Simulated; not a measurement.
# Ge2Al2Ce, PBEsol with spin-orbit coupling: a self-consistent calculation at fixed positions

Program: an electronic-structure code (development build), plane waves with its own PAW datasets. The cell is a known structure type with other elements put in, then strained and with its atoms displaced. It was generated, and needn't be a real material.

## Input

Lengths are in Å, energies in eV and positions fractional. Keys for the starting density, mixing and convergence are left out.

```yaml
crystal:
  lattice:
    - [2.104501, 3.890699, 0.119307]
    - [-2.163293, 3.924642, -0.005106]
    - [0.199107, 0.105519, 6.704413]
  atoms:
    - { symbol: Ge, position: [0.366995, 0.301777, 0.269597] }
    - { symbol: Ge, position: [0.661269, 0.689346, 0.736249] }
    - { symbol: Al, position: [0.35943, 0.317119, 0.627344] }
    - { symbol: Al, position: [0.660739, 0.662183, 0.371493] }
    - { symbol: Ce, position: [0.984092, 0.008613, 0.006722] }
kpoints:
  mp_grid: { grid: [5, 5, 3], shift: [0.0, 0.5, 0.5] }
magnetization:
  noncollinear: true
  spin_orbit: true
scf:
  occupations: { method: fermi_dirac }
hamiltonian:
  pseudopotentials: { kind: paw_fr }
  xc: pbesol
basis:
  ecutwfc: 420
```

## Result

- Free energy: -16048.4853 eV per cell, -3209.6971 eV per atom (its zero depends on the PAW datasets)
- Energy extrapolated to zero smearing: -16048.3583 eV per cell
- Valence electrons: 46
- k-points at the start of the run: 38
- Spin: spinor wavefunctions, with every site's spin moment under 0.01 μB

Electrons near each atom are the smooth valence density's integral over a sphere (radii in Å: Ge 1.40, Al 1.40, Ce 1.40). The spheres may overlap, only waves up to 11 Å⁻¹ are summed, and the values aren't ionic charges.

| Atom | Electrons |
|---|---|
| Ge 1 | 13.23 |
| Ge 2 | 13.17 |
| Al 3 | 2.11 |
| Al 4 | 2.12 |
| Ce 5 | 9.34 |

Long-wave Fourier components of the smooth valence density, as its integral over the cell times exp(-iG·r), in electrons:

| h k l | d, Å | Re | Im |
|---|---|---|---|
| 0 0 1 | 6.693 | 3.94 | -0.37 |
| 1 1 0 | 3.906 | -6.39 | 1.04 |
| 0 1 0 | 3.768 | -2.20 | -0.62 |
| 1 0 0 | 3.715 | -8.03 | 1.87 |
| 1 1 1 | 3.420 | 23.6 | -1.46 |
| 0 0 2 | 3.347 | -14.8 | 0.27 |
| 1 0 1 | 3.344 | -8.20 | 1.86 |
| 0 1 -1 | 3.337 | 24.9 | 0.82 |
| 1 1 -1 | 3.329 | -9.38 | 1.16 |
| 0 1 1 | 3.232 | -11.9 | -0.58 |
| 1 0 -1 | 3.160 | 21.7 | -0.48 |
| 1 1 2 | 2.581 | 9.89 | -0.75 |
| 1 0 2 | 2.573 | 16.4 | -1.61 |
| 0 1 -2 | 2.550 | 6.04 | 0.30 |

A later search on this cell and these settings reached a state 3.1 meV per atom lower, so the state above isn't the ground state. An open f shell has many self-consistent states, and a run often ends in a higher one.
